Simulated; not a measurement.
# SmS3, a composed functional: a self-consistent calculation at fixed positions

Program: an electronic-structure code (development build), plane waves with its own PAW datasets. The system is an isolated atom, molecule or cluster in a periodic box.

## Input

Lengths are in Å, energies in eV and positions fractional. Keys for the starting density, mixing and convergence are left out.

```yaml
crystal:
  lattice:
    - [12.033179, 0.0, 0.0]
    - [0.0, 12.942575, 0.0]
    - [0.0, 0.0, 10.381795]
  atoms:
    - { symbol: Sm, position: [0.539608292, 0.517090296, 0.524056325] }
    - { symbol: S, position: [0.338758732, 0.545999591, 0.392643518] }
    - { symbol: S, position: [0.62433593, 0.314956208, 0.558099341] }
    - { symbol: S, position: [0.661241268, 0.685043792, 0.607356482] }
kpoints:
  mp_grid: { grid: [1, 1, 1], shift: [0.0, 0.0, 0.0] }
magnetization:
  spin_polarized: false
scf:
  occupations: { method: fermi_dirac }
  lower_state_search: "off"
hamiltonian:
  pseudopotentials: { kind: paw }
  xc: { exchange: rpbe, correlation: vwn5 }
basis:
  ecutwfc: 420
```

## Result

- Free energy: -11090.4371 eV per cell, -2772.6093 eV per atom (its zero depends on the PAW datasets)
- Energy extrapolated to zero smearing: -11090.0671 eV per cell
- Valence electrons: 34
- k-points at the start of the run: 1
- Spin: not polarised

Electrons near each atom are the smooth valence density's integral over a sphere (radii in Å: Sm 1.40, S 1.32). The spheres may overlap, only waves up to 11 Å⁻¹ are summed, and the values aren't ionic charges.

| Atom | Electrons |
|---|---|
| Sm 1 | 13.56 |
| S 2 | 4.97 |
| S 3 | 4.96 |
| S 4 | 4.98 |

Long-wave Fourier components of the smooth valence density, as its integral over the cell times exp(-iG·r), in electrons:

| h k l | d, Å | Re | Im |
|---|---|---|---|
| 0 1 0 | 12.943 | -25.0 | 3.27 |
| 1 0 0 | 12.033 | -24.6 | 7.75 |
| 0 0 1 | 10.382 | -28.7 | 4.22 |
| 1 1 0 | 8.813 | 19.4 | -3.71 |
| 1 -1 0 | 8.813 | 18.9 | -0.95 |
| 0 1 1 | 8.098 | 21.0 | -2.84 |
| 0 1 -1 | 8.098 | 22.2 | -1.02 |
| 1 0 1 | 7.861 | 13.6 | -10.3 |
| 1 0 -1 | 7.861 | 29.2 | -3.58 |
| 1 1 1 | 6.718 | -12.7 | 2.71 |
| 1 1 -1 | 6.718 | -22.6 | 4.17 |
| 1 -1 1 | 6.718 | -11.6 | 5.49 |
| 1 -1 -1 | 6.718 | -21.2 | -1.78 |
| 0 2 0 | 6.471 | 10.1 | -5.62 |

This state isn't known to be the ground state.
